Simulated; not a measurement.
# Cu2Si2C2, PBE0: a self-consistent calculation at fixed positions

Program: an electronic-structure code (development build), plane waves with its own PAW datasets. The cell is a known structure type with other elements put in, at an estimated volume. It was generated, and needn't be a real material.

## Input

Lengths are in Å, energies in eV and positions fractional. Keys for the starting density, mixing and convergence are left out.

```yaml
crystal:
  lattice:
    - [3.505818, 0.0, 0.0]
    - [-1.752909, 3.036131, 0.0]
    - [0.0, 0.0, 6.424401]
  atoms:
    - { symbol: Cu, position: [0.3333, 0.6667, 0.25] }
    - { symbol: Cu, position: [0.6666, 0.3333, 0.75] }
    - { symbol: Si, position: [0.3333, 0.6667, 0.75] }
    - { symbol: Si, position: [0.6666, 0.3333, 0.25] }
    - { symbol: C, position: [0.0, 0.0, 0.0] }
    - { symbol: C, position: [0.0, 0.0, 0.5] }
kpoints:
  mp_grid: { grid: [4, 4, 2], shift: [0, 0, 0] }
magnetization:
  spin_polarized: false
scf:
  occupations: { method: gaussian, width: 0.2032 }
hamiltonian:
  pseudopotentials: { kind: paw }
  xc: pbe0
basis:
  ecutwfc: 420
```

## Result

The hybrid ran on the mesh above. Its free energy and density were then corrected to a 6×6×3 mesh, by adding the change that a PBE run showed between the two meshes.

- Free energy: -15009.1667 eV per cell, -2501.5278 eV per atom (its zero depends on the PAW datasets)
- Valence electrons: 54
- k-points at the start of the run: 14
- Spin: not polarised

Electrons near each atom are the smooth valence density's integral over a sphere (radii in Å: Cu 1.40, Si 1.40, C 1.06). The spheres may overlap, only waves up to 11 Å⁻¹ are summed, and the values aren't ionic charges.

| Atom | Electrons |
|---|---|
| Cu 1 | 19.43 |
| Cu 2 | 19.43 |
| Si 3 | 4.15 |
| Si 4 | 4.15 |
| C 5 | 3.26 |
| C 6 | 3.26 |

Long-wave Fourier components of the smooth valence density, as its integral over the cell times exp(-iG·r), in electrons:

| h k l | d, Å | Re | Im |
|---|---|---|---|
| 0 0 2 | 3.212 | -27.6 | 0.00 |
| 0 1 0 | 3.036 | -11.1 | 0.00 |
| 1 0 0 | 3.036 | -11.1 | 0.00 |
| 1 -1 0 | 3.036 | -11.1 | 0.00 |
| 0 1 1 | 2.745 | 22.9 | 0.00 |
| 0 1 -1 | 2.745 | -22.9 | 0.00 |
| 1 0 1 | 2.745 | -22.9 | -0.01 |
| 1 0 -1 | 2.745 | 22.9 | 0.01 |
| 1 -1 1 | 2.745 | 22.9 | 0.01 |
| 1 -1 -1 | 2.745 | -22.9 | -0.01 |
| 0 1 2 | 2.207 | 15.2 | 0.00 |
| 0 1 -2 | 2.207 | 15.2 | 0.00 |
| 1 0 2 | 2.207 | 15.2 | 0.00 |
| 1 0 -2 | 2.207 | 15.2 | 0.00 |

This state isn't known to be the ground state.
